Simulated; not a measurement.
# S4Tl3Ta, Hartree-Fock: a self-consistent calculation at fixed positions

Program: an electronic-structure code (development build), plane waves with its own PAW datasets. The cell is a crystal's, with a point defect. It was generated, and needn't be a real material.

## Input

Lengths are in Å, energies in eV and positions fractional. Keys for the starting density, mixing and convergence are left out.

```yaml
crystal:
  lattice:
    - [-3.812232, 3.808692, 3.80335]
    - [3.811758, -3.812322, 3.806505]
    - [3.811015, 3.811105, -3.80698]
  atoms:
    - { symbol: S, position: [0.354192, 0.365466, 0.372831] }
    - { symbol: Tl, position: [0.629862, 0.990673, 0.997959] }
    - { symbol: S, position: [0.021258, 0.964794, 0.662602] }
    - { symbol: S, position: [0.950703, 0.589281, 0.987443] }
    - { symbol: Tl, position: [0.028021, 0.499209, 0.505961] }
    - { symbol: Tl, position: [0.478833, 0.987446, 0.482805] }
    - { symbol: S, position: [0.484717, 0.474876, 0.987688] }
    - { symbol: Ta, position: [0.005944, 0.010914, 0.015107] }
kpoints:
  mp_grid: { grid: [2, 2, 2], shift: [0, 0, 0] }
magnetization:
  spin_polarized: false
scf:
  occupations: { method: fermi_dirac, width: 0.0117 }
hamiltonian:
  pseudopotentials: { kind: paw }
  xc: hf
basis:
  ecutwfc: 420
```

## Result

The hybrid ran on the mesh above. Its free energy and density were then corrected to a 4×4×4 mesh, by adding the change that a PBE run showed between the two meshes.

- Free energy: -47286.5972 eV per cell, -5910.8246 eV per atom (its zero depends on the PAW datasets)
- Valence electrons: 76
- k-points at the start of the run: 8
- Spin: not polarised

Electrons near each atom are the smooth valence density's integral over a sphere (radii in Å: S 1.32, Tl 1.40, Ta 1.40). The spheres may overlap, only waves up to 11 Å⁻¹ are summed, and the values aren't ionic charges.

| Atom | Electrons |
|---|---|
| S 1 | 5.41 |
| Tl 2 | 11.42 |
| S 3 | 5.41 |
| S 4 | 5.19 |
| Tl 5 | 11.18 |
| Tl 6 | 11.12 |
| S 7 | 4.85 |
| Ta 8 | 11.13 |

Long-wave Fourier components of the smooth valence density, as the integral over the cell of the density times exp(-iG·r), in electrons:

| h k l | d, Å | Re | Im |
|---|---|---|---|
| 1 -1 0 | 5.390 | -6.18 | 4.25 |
| 0 0 1 | 5.388 | 3.08 | -0.20 |
| 0 1 -1 | 5.387 | 15.2 | -0.36 |
| 1 0 -1 | 5.386 | 4.77 | 7.60 |
| 0 1 0 | 5.385 | 13.1 | -0.09 |
| 1 0 0 | 5.382 | 4.50 | 0.64 |
| 1 -1 -1 | 3.811 | 14.9 | 2.78 |
| 1 -1 1 | 3.810 | 17.5 | 3.38 |
| 1 1 -1 | 3.805 | 15.4 | 1.11 |
| 1 -2 0 | 3.112 | 0.54 | 9.18 |
| 1 -2 1 | 3.111 | 3.03 | 14.1 |
| 1 0 -2 | 3.111 | -1.22 | 11.0 |
| 0 1 -2 | 3.111 | 5.18 | 5.51 |
| 2 -1 -1 | 3.111 | 1.53 | -12.5 |

This state isn't known to be the ground state.
